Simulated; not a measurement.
# NiV2Se4, PBE with spin-orbit coupling: a self-consistent calculation at fixed positions

Program: an electronic-structure code (development build), plane waves with its own PAW datasets. The cell is a known structure type with other elements put in, then strained and with its atoms displaced. It was generated, and needn't be a real material.

## Input

Lengths are in Å, energies in eV and positions fractional. Keys for the starting density, mixing and convergence are left out.

```yaml
crystal:
  lattice:
    - [0.065786, 3.584651, 0.018342]
    - [6.35369, 0.11426, -0.089968]
    - [-2.950424, 1.707291, -5.803292]
  atoms:
    - { symbol: Ni, position: [0.483055, 0.489018, 0.01758], spin: 2, spin_axis: [0.01835, 0.99982, 0.00512] }
    - { symbol: V, position: [0.227275, 0.751438, 0.510643], spin: 2, spin_axis: [0.01835, 0.99982, 0.00512] }
    - { symbol: V, position: [0.74994, 0.245716, 0.504831], spin: 2, spin_axis: [0.01835, 0.99982, 0.00512] }
    - { symbol: Se, position: [0.870872, 0.485784, 0.247009] }
    - { symbol: Se, position: [0.131759, 0.515755, 0.723898] }
    - { symbol: Se, position: [0.353313, 0.95206, 0.242292] }
    - { symbol: Se, position: [0.631428, 0.06637, 0.783669] }
kpoints:
  mp_grid: { grid: [5, 3, 3], shift: [0.5, 0.0, 0.5] }
magnetization:
  noncollinear: true
  spin_orbit: true
scf:
  occupations: { method: fermi_dirac }
hamiltonian:
  pseudopotentials: { kind: paw_fr }
  xc: pbe
basis:
  ecutwfc: 420
```

## Result

- Free energy: -33545.4066 eV per cell, -4792.2009 eV per atom (its zero depends on the PAW datasets)
- Energy extrapolated to zero smearing: -33545.2968 eV per cell
- Valence electrons: 108
- k-points at the start of the run: 45
- Spin: spinor wavefunctions
- Total spin moment of the cell: about (0.1, -0.5, -2.3) μB

Electrons near each atom are the smooth valence density's integral over a sphere (radii in Å: Ni 1.38, V 1.40, Se 1.40). The spheres may overlap, only waves up to 11 Å⁻¹ are summed, and the values aren't ionic charges. The spin moments are the program's own, under a smooth weight round each atom that overlaps its neighbours', so an atom can show some of a neighbour's spin and they needn't add up to the total.

| Atom | Electrons | Spin moment (x, y, z), μB |
|---|---|---|
| Ni 1 | 17.69 | -0.02, 0.10, 0.47 |
| V 2 | 12.11 | 0.02, -0.29, -1.33 |
| V 3 | 12.17 | 0.06, -0.29, -1.33 |
| Se 4 | 15.22 | 0.00, 0.01, 0.07 |
| Se 5 | 15.21 | 0.00, 0.01, 0.03 |
| Se 6 | 15.04 | 0.00, 0.02, 0.07 |
| Se 7 | 15.05 | 0.00, 0.02, 0.08 |

Long-wave Fourier components of the smooth valence density, as its integral over the cell times exp(-iG·r), in electrons:

| h k l | d, Å | Re | Im |
|---|---|---|---|
| 0 0 1 | 5.854 | -4.49 | -1.23 |
| 0 1 0 | 5.692 | -17.7 | -2.54 |
| 0 1 -1 | 5.470 | -17.8 | -3.50 |
| 1 0 0 | 3.437 | -12.0 | -2.32 |
| 1 0 1 | 3.415 | -19.2 | 2.05 |
| 0 1 1 | 3.397 | -4.52 | -0.95 |
| 0 1 -2 | 3.256 | -14.5 | -10.6 |
| 0 2 -1 | 3.172 | 12.4 | 5.63 |
| 1 1 0 | 3.170 | 9.70 | 4.10 |
| 1 -1 1 | 3.072 | 3.95 | -2.30 |
| 0 0 2 | 2.927 | -11.9 | -5.06 |
| 0 2 0 | 2.846 | 33.5 | -0.49 |
| 1 1 1 | 2.804 | -38.3 | 0.98 |
| 1 1 -1 | 2.771 | 32.5 | 1.19 |

This state isn't known to be the ground state.
